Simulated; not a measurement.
# Sr2S2Cu2F2, PBE +U with spin-orbit coupling: a self-consistent calculation at fixed positions

Program: an electronic-structure code (development build), plane waves with its own PAW datasets. The cell matches entry 1528746 of the Crystallography Open Database, at 1.048 times its volume per atom.

## Input

Lengths are in Å, energies in eV and positions fractional. Keys for the starting density, mixing and convergence are left out.

```yaml
crystal:
  lattice:
    - [4.01863692, 0.0, 0.0]
    - [0.0, 4.01863692, 0.0]
    - [0.0, 0.0, 8.79610138]
  atoms:
    - { symbol: Sr, position: [0.25, 0.25, 0.1677] }
    - { symbol: Sr, position: [0.75, 0.75, 0.8323] }
    - { symbol: S, position: [0.25, 0.25, 0.6648] }
    - { symbol: S, position: [0.75, 0.75, 0.3352] }
    - { symbol: Cu, position: [0.25, 0.75, 0.0], spin: 1, spin_axis: [0.0, 0.0, 1.0] }
    - { symbol: Cu, position: [0.75, 0.25, 0.0], spin: 1, spin_axis: [0.0, 0.0, 1.0] }
    - { symbol: F, position: [0.25, 0.75, 0.5] }
    - { symbol: F, position: [0.75, 0.25, 0.5] }
kpoints:
  mp_grid: { grid: [5, 5, 2], shift: [0.0, 0.0, 0.5] }
magnetization:
  noncollinear: true
  spin_orbit: true
scf:
  occupations: { method: methfessel_paxton, width: 0.1101 }
hamiltonian:
  pseudopotentials: { kind: paw_fr }
  xc: pbe
  hubbard:
    projectors: all-electron-ortho-atomic
    sites: [{ species: Cu, l: d, u: 4.9, j: 0.95 }]
total_charge: -1
basis:
  ecutwfc: 420
```

## Result

- Free energy: -23744.5757 eV per cell, -2968.0720 eV per atom (its zero depends on the PAW datasets)
- Energy extrapolated to zero smearing: -23744.5765 eV per cell
- Valence electrons: 85
- k-points at the start of the run: 6
- Spin: spinor wavefunctions
- Total spin moment of the cell: about (0.0, 0.0, 2.9) μB

Electrons near each atom are the smooth valence density's integral over a sphere (radii in Å: Sr 1.40, S 1.32, Cu 1.40, F 0.96). The spheres may overlap, only waves up to 11 Å⁻¹ are summed, and the values aren't ionic charges. The spin moments are the program's own, under a smooth weight round each atom that overlaps its neighbours', so an atom can show some of a neighbour's spin and they needn't add up to the total.

| Atom | Electrons | Spin moment (x, y, z), μB |
|---|---|---|
| Sr 1 | 8.43 | 0.00, 0.00, 0.04 |
| Sr 2 | 8.43 | 0.00, 0.00, 0.04 |
| S 3 | 5.02 | 0.00, 0.00, 0.66 |
| S 4 | 5.02 | 0.00, 0.00, 0.66 |
| Cu 5 | 18.81 | 0.00, 0.00, 0.06 |
| Cu 6 | 18.81 | 0.00, 0.00, 0.06 |
| F 7 | 6.58 | 0.00, 0.00, 0.40 |
| F 8 | 6.58 | 0.00, 0.00, 0.40 |

Eigenvalues of the Hubbard occupation matrices (spin and orbital together):

- Cu 5 3d: 0.98 0.99 0.99 0.99 0.99 0.99 0.99 0.99 0.99 0.99
- Cu 6 3d: 0.98 0.99 0.99 0.99 0.99 0.99 0.99 0.99 0.99 0.99

Long-wave Fourier components of the smooth valence density, as its integral over the cell times exp(-iG·r), in electrons:

| h k l | d, Å | Re | Im |
|---|---|---|---|
| 0 0 1 | 8.796 | 26.2 | 0.00 |
| 0 0 2 | 4.398 | 35.2 | 0.00 |
| 0 1 1 | 3.655 | -3.90 | 0.00 |
| 0 1 -1 | 3.655 | 3.90 | 0.00 |
| 1 0 1 | 3.655 | -3.90 | 0.00 |
| 1 0 -1 | 3.655 | 3.90 | 0.00 |
| 0 1 2 | 2.967 | -12.2 | 0.00 |
| 0 1 -2 | 2.967 | 12.2 | 0.00 |
| 1 0 2 | 2.967 | -12.2 | 0.00 |
| 1 0 -2 | 2.967 | 12.2 | 0.00 |
| 0 0 3 | 2.932 | 14.0 | 0.00 |
| 1 1 0 | 2.842 | 25.8 | 0.00 |
| 1 -1 0 | 2.842 | -25.8 | 0.00 |
| 1 1 1 | 2.704 | 15.5 | 0.00 |

This state isn't known to be the ground state.
